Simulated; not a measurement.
# Te2Zn2, r2SCAN: a self-consistent calculation at fixed positions

Program: an electronic-structure code (development build), plane waves with its own PAW datasets. The cell is a crystal's, with a point defect. It was generated, and needn't be a real material.

## Input

Lengths are in Å, energies in eV and positions fractional. Keys for the starting density, mixing and convergence are left out.

```yaml
crystal:
  lattice:
    - [-2.93945, 0.044548, 2.950292]
    - [3.061792, 0.054528, 3.072635]
    - [0.00998, 6.164309, 0.099076]
  atoms:
    - { symbol: Te, position: [0.997279, 0.980093, 0.003062] }
    - { symbol: Zn, position: [0.4857, 0.491844, 0.511976] }
    - { symbol: Zn, position: [0.981587, 0.483441, 0.243317] }
    - { symbol: Te, position: [0.510504, 0.99925, 0.736789] }
kpoints:
  mp_grid: { grid: [4, 4, 3], shift: [0.0, 0.0, 0.0] }
magnetization:
  spin_polarized: false
scf:
  occupations: { method: fermi_dirac }
  lower_state_search: "off"
hamiltonian:
  pseudopotentials: { kind: paw }
  xc: r2scan
basis:
  ecutwfc: 500
```

## Result

- Free energy: -20639.1825 eV per cell, -5159.7956 eV per atom (its zero depends on the PAW datasets)
- Energy extrapolated to zero smearing: -20639.1577 eV per cell
- Valence electrons: 56
- k-points at the start of the run: 26
- Spin: not polarised

Electrons near each atom are the smooth valence density's integral over a sphere (radii in Å: Te 1.40, Zn 1.40). The spheres may overlap, only waves up to 11 Å⁻¹ are summed, and the values aren't ionic charges.

| Atom | Electrons |
|---|---|
| Te 1 | 14.29 |
| Zn 2 | 11.25 |
| Zn 3 | 11.20 |
| Te 4 | 14.30 |

Long-wave Fourier components of the smooth valence density, as its integral over the cell times exp(-iG·r), in electrons:

| h k l | d, Å | Re | Im |
|---|---|---|---|
| 0 0 1 | 6.162 | 2.17 | 3.33 |
| 0 1 0 | 4.337 | 4.10 | 0.01 |
| 1 0 0 | 4.164 | 0.00 | 1.24 |
| 0 1 1 | 3.589 | 17.7 | 20.8 |
| 0 1 -1 | 3.505 | 19.3 | -17.0 |
| 1 0 1 | 3.484 | 21.2 | -19.4 |
| 1 0 -1 | 3.417 | 20.1 | 21.1 |
| 0 0 2 | 3.081 | 0.06 | -3.82 |
| 1 1 0 | 3.008 | 0.04 | 1.25 |
| 1 -1 0 | 2.999 | -0.03 | -0.14 |
| 1 1 1 | 2.739 | -1.28 | -0.39 |
| 1 -1 -1 | 2.699 | 1.68 | -1.15 |
| 1 -1 1 | 2.694 | 0.20 | -1.39 |
| 1 1 -1 | 2.670 | 3.23 | 0.26 |

This state isn't known to be the ground state.
